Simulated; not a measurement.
# Sm2Si2Au8, r2SCAN: a self-consistent calculation at fixed positions

Program: an electronic-structure code (development build), plane waves with its own PAW datasets. The cell is a known structure type with other elements put in, at an estimated volume. It was generated, and needn't be a real material.

## Input

Lengths are in Å, energies in eV and positions fractional. Keys for the starting density, mixing and convergence are left out.

```yaml
crystal:
  lattice:
    - [-4.067222, 4.067222, 3.622227]
    - [4.067222, -4.067222, 3.622227]
    - [4.067222, 4.067222, -3.622227]
  atoms:
    - { symbol: Sm, position: [0.875, 0.125, 0.75] }
    - { symbol: Sm, position: [0.125, 0.875, 0.25] }
    - { symbol: Si, position: [0.375, 0.625, 0.75] }
    - { symbol: Si, position: [0.625, 0.375, 0.25] }
    - { symbol: Au, position: [0.2691, 0.1989, 0.0702] }
    - { symbol: Au, position: [0.1989, 0.6287, 0.9298] }
    - { symbol: Au, position: [0.6287, 0.1989, 0.4298] }
    - { symbol: Au, position: [0.1989, 0.2691, 0.5702] }
    - { symbol: Au, position: [0.7309, 0.8011, 0.9298] }
    - { symbol: Au, position: [0.8011, 0.7309, 0.4298] }
    - { symbol: Au, position: [0.3713, 0.8011, 0.5702] }
    - { symbol: Au, position: [0.8011, 0.3713, 0.0702] }
kpoints:
  mp_grid: { grid: [4, 4, 3], shift: [0.5, 0.5, 0.5] }
magnetization:
  spin_polarized: false
scf:
  occupations: { method: fermi_dirac }
  lower_state_search: standard
hamiltonian:
  pseudopotentials: { kind: paw }
  xc: r2scan
basis:
  ecutwfc: 500
```

## Result

- Free energy: -123075.2516 eV per cell, -10256.2710 eV per atom (its zero depends on the PAW datasets)
- Energy extrapolated to zero smearing: -123075.0661 eV per cell
- Valence electrons: 192
- k-points at the start of the run: 16
- Spin: not polarised

Electrons near each atom are the smooth valence density's integral over a sphere (radii in Å: Sm 1.40, Si 1.40, Au 1.40). The spheres may overlap, only waves up to 11 Å⁻¹ are summed, and the values aren't ionic charges.

| Atom | Electrons |
|---|---|
| Sm 1 | 14.24 |
| Sm 2 | 14.24 |
| Si 3 | 7.98 |
| Si 4 | 7.98 |
| Au 5 | 18.35 |
| Au 6 | 18.35 |
| Au 7 | 18.35 |
| Au 8 | 18.35 |
| Au 9 | 18.35 |
| Au 10 | 18.35 |
| Au 11 | 18.35 |
| Au 12 | 18.35 |

Long-wave Fourier components of the smooth valence density, as its integral over the cell times exp(-iG·r), in electrons:

| h k l | d, Å | Re | Im |
|---|---|---|---|
| 0 1 0 | 5.410 | 8.40 | 0.00 |
| 0 1 -1 | 5.410 | -8.39 | 0.00 |
| 1 0 0 | 5.410 | 8.40 | 0.00 |
| 1 0 -1 | 5.410 | 8.39 | 0.00 |
| 1 -1 -1 | 4.067 | 47.1 | 0.00 |
| 1 -1 1 | 4.067 | -47.1 | 0.00 |
| 1 0 -2 | 3.251 | 19.0 | 0.00 |
| 1 -2 0 | 3.251 | 19.0 | 0.00 |
| 1 -2 1 | 3.251 | 19.0 | 0.00 |
| 2 -1 0 | 3.251 | 19.0 | 0.00 |
| 2 -1 -1 | 3.251 | -19.0 | 0.00 |
| 0 1 1 | 3.251 | -19.0 | 0.00 |
| 0 1 -2 | 3.251 | 19.0 | 0.00 |
| 1 0 1 | 3.251 | 19.0 | 0.00 |

This state isn't known to be the ground state.
